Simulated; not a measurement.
# Er4As4Pd4, PBE: a self-consistent calculation at fixed positions

Program: an electronic-structure code (development build), plane waves with its own PAW datasets. The cell is disordered. It was generated, and needn't be a real material.

## Input

Lengths are in Å, energies in eV and positions fractional. Keys for the starting density, mixing and convergence are left out.

```yaml
crystal:
  lattice:
    - [7.204126, 0.702312, -0.645706]
    - [0.12742, 5.599088, 0.474443]
    - [-0.131899, 1.359024, 5.904974]
  atoms:
    - { symbol: Er, position: [0.970974, 0.941163, 0.774401] }
    - { symbol: Er, position: [0.768636, 0.436777, 0.399758] }
    - { symbol: Er, position: [0.133079, 0.67668, 0.3027] }
    - { symbol: Er, position: [0.979615, 0.3701, 0.989386] }
    - { symbol: As, position: [0.475764, 0.819921, 0.233776] }
    - { symbol: As, position: [0.166403, 0.103185, 0.41255] }
    - { symbol: As, position: [0.425441, 0.300948, 0.373857] }
    - { symbol: As, position: [0.344462, 0.770329, 0.889686] }
    - { symbol: Pd, position: [0.625464, 0.629143, 0.744768] }
    - { symbol: Pd, position: [0.76765, 0.952737, 0.347956] }
    - { symbol: Pd, position: [0.265064, 0.270632, 0.722283] }
    - { symbol: Pd, position: [0.603113, 0.06926, 0.870407] }
kpoints:
  mp_grid: { grid: [3, 4, 3], shift: [0.5, 0.0, 0.0] }
magnetization:
  spin_polarized: false
scf:
  occupations: { method: fermi_dirac }
  lower_state_search: "off"
hamiltonian:
  pseudopotentials: { kind: paw }
  xc: pbe
basis:
  ecutwfc: 420
```

## Result

- Free energy: -95661.9262 eV per cell, -7971.8272 eV per atom (its zero depends on the PAW datasets)
- Energy extrapolated to zero smearing: -95660.9185 eV per cell
- Valence electrons: 220
- k-points at the start of the run: 19
- Spin: not polarised

Electrons near each atom are the smooth valence density's integral over a sphere (radii in Å: Er 1.40, As 1.40, Pd 1.40). The spheres may overlap, only waves up to 11 Å⁻¹ are summed, and the values aren't ionic charges.

| Atom | Electrons |
|---|---|
| Er 1 | 20.30 |
| Er 2 | 20.26 |
| Er 3 | 20.31 |
| Er 4 | 20.22 |
| As 5 | 14.38 |
| As 6 | 14.53 |
| As 7 | 14.31 |
| As 8 | 14.31 |
| Pd 9 | 17.30 |
| Pd 10 | 17.40 |
| Pd 11 | 17.52 |
| Pd 12 | 17.33 |

Long-wave Fourier components of the smooth valence density, as its integral over the cell times exp(-iG·r), in electrons:

| h k l | d, Å | Re | Im |
|---|---|---|---|
| 1 0 0 | 7.163 | 4.13 | 1.32 |
| 0 0 1 | 5.725 | -10.3 | -0.19 |
| 0 1 0 | 5.296 | 8.60 | 1.00 |
| 1 0 -1 | 4.778 | 3.16 | 0.94 |
| 0 1 1 | 4.704 | 12.5 | 21.6 |
| 1 1 0 | 4.589 | -5.67 | -9.61 |
| 1 0 1 | 4.218 | 1.26 | -5.58 |
| 1 -1 0 | 3.991 | 0.89 | 7.00 |
| 1 1 1 | 3.977 | 1.26 | -9.68 |
| 1 -1 -1 | 3.889 | -32.3 | -4.47 |
| 2 0 0 | 3.582 | -1.54 | -10.2 |
| 0 1 -1 | 3.388 | -3.66 | -3.27 |
| 1 1 -1 | 3.283 | -10.5 | -7.92 |
| 2 0 -1 | 3.227 | 37.4 | -4.55 |

This state isn't known to be the ground state.
